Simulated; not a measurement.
# P2S2U2, PBE +U: a self-consistent calculation at fixed positions

Program: an electronic-structure code (development build), plane waves with its own PAW datasets. The cell matches entry 9008344 of the Crystallography Open Database, at 1.026 times its volume per atom.

## Input

Lengths are in Å, energies in eV and positions fractional. Keys for the starting density, mixing and convergence are left out.

```yaml
crystal:
  lattice:
    - [3.84627014, 0.0, 0.0]
    - [0.0, 3.84627014, 0.0]
    - [0.0, 0.0, 8.05063782]
  atoms:
    - { symbol: P, position: [0.0, 0.0, 0.0] }
    - { symbol: P, position: [0.5, 0.5, 0.0] }
    - { symbol: S, position: [0.5, 0.0, 0.65] }
    - { symbol: S, position: [0.0, 0.5, 0.35] }
    - { symbol: U, position: [0.5, 0.0, 0.265] }
    - { symbol: U, position: [0.0, 0.5, 0.735] }
kpoints:
  mp_grid: { grid: [5, 5, 3], shift: [0.5, 0.5, 0.0] }
magnetization:
  spin_polarized: true
scf:
  occupations: { method: gaussian, width: 0.0193 }
hamiltonian:
  pseudopotentials: { kind: paw }
  xc: pbe
  hubbard:
    projectors: all-electron-ortho-atomic
    sites: [{ species: U, l: f, u_eff: 4.62 }]
basis:
  ecutwfc: 420
```

## Result

- Free energy: -31499.2521 eV per cell, -5249.8754 eV per atom (its zero depends on the PAW datasets)
- Energy extrapolated to zero smearing: -31499.2518 eV per cell
- Valence electrons: 50
- k-points at the start of the run: 38 (the crystal's symmetry wasn't imposed)
- Spin: collinear
- Total spin moment of the cell: about -0.7 μB

Electrons near each atom are the smooth valence density's integral over a sphere (radii in Å: P 1.39, S 1.32, U 1.40). The spheres may overlap, only waves up to 11 Å⁻¹ are summed, and the values aren't ionic charges. The spin moments are the program's own, from other spheres that don't overlap.

| Atom | Electrons | Spin moment, μB |
|---|---|---|
| P 1 | 4.58 | 0.01 |
| P 2 | 4.57 | 0.01 |
| S 3 | 5.50 | 0.02 |
| S 4 | 5.50 | -0.02 |
| U 5 | 10.83 | 1.93 |
| U 6 | 11.04 | -2.56 |

Long-wave Fourier components of the smooth valence density, as the integral over the cell of the density times exp(-iG·r), in electrons:

| h k l | d, Å | Re | Im |
|---|---|---|---|
| 0 0 1 | 8.051 | 0.17 | 0.10 |
| 0 0 2 | 4.025 | -12.5 | -0.10 |
| 0 1 0 | 3.846 | -0.12 | 0.00 |
| 1 0 0 | 3.846 | 0.12 | 0.00 |
| 0 1 1 | 3.470 | 0.02 | -8.17 |
| 0 1 -1 | 3.470 | 0.01 | 8.17 |
| 1 0 1 | 3.470 | -0.01 | 8.17 |
| 1 0 -1 | 3.470 | -0.01 | -8.17 |
| 0 1 2 | 2.781 | 0.22 | -2.68 |
| 0 1 -2 | 2.781 | 0.22 | 2.69 |
| 1 0 2 | 2.781 | -0.22 | 2.69 |
| 1 0 -2 | 2.781 | -0.22 | -2.69 |
| 1 1 0 | 2.720 | -10.8 | 0.00 |
| 1 -1 0 | 2.720 | -10.8 | 0.00 |

A later search on this cell and these settings reached a lower state, so the state above isn't the ground state. An open f shell has many self-consistent states, and a run often ends in a higher one.
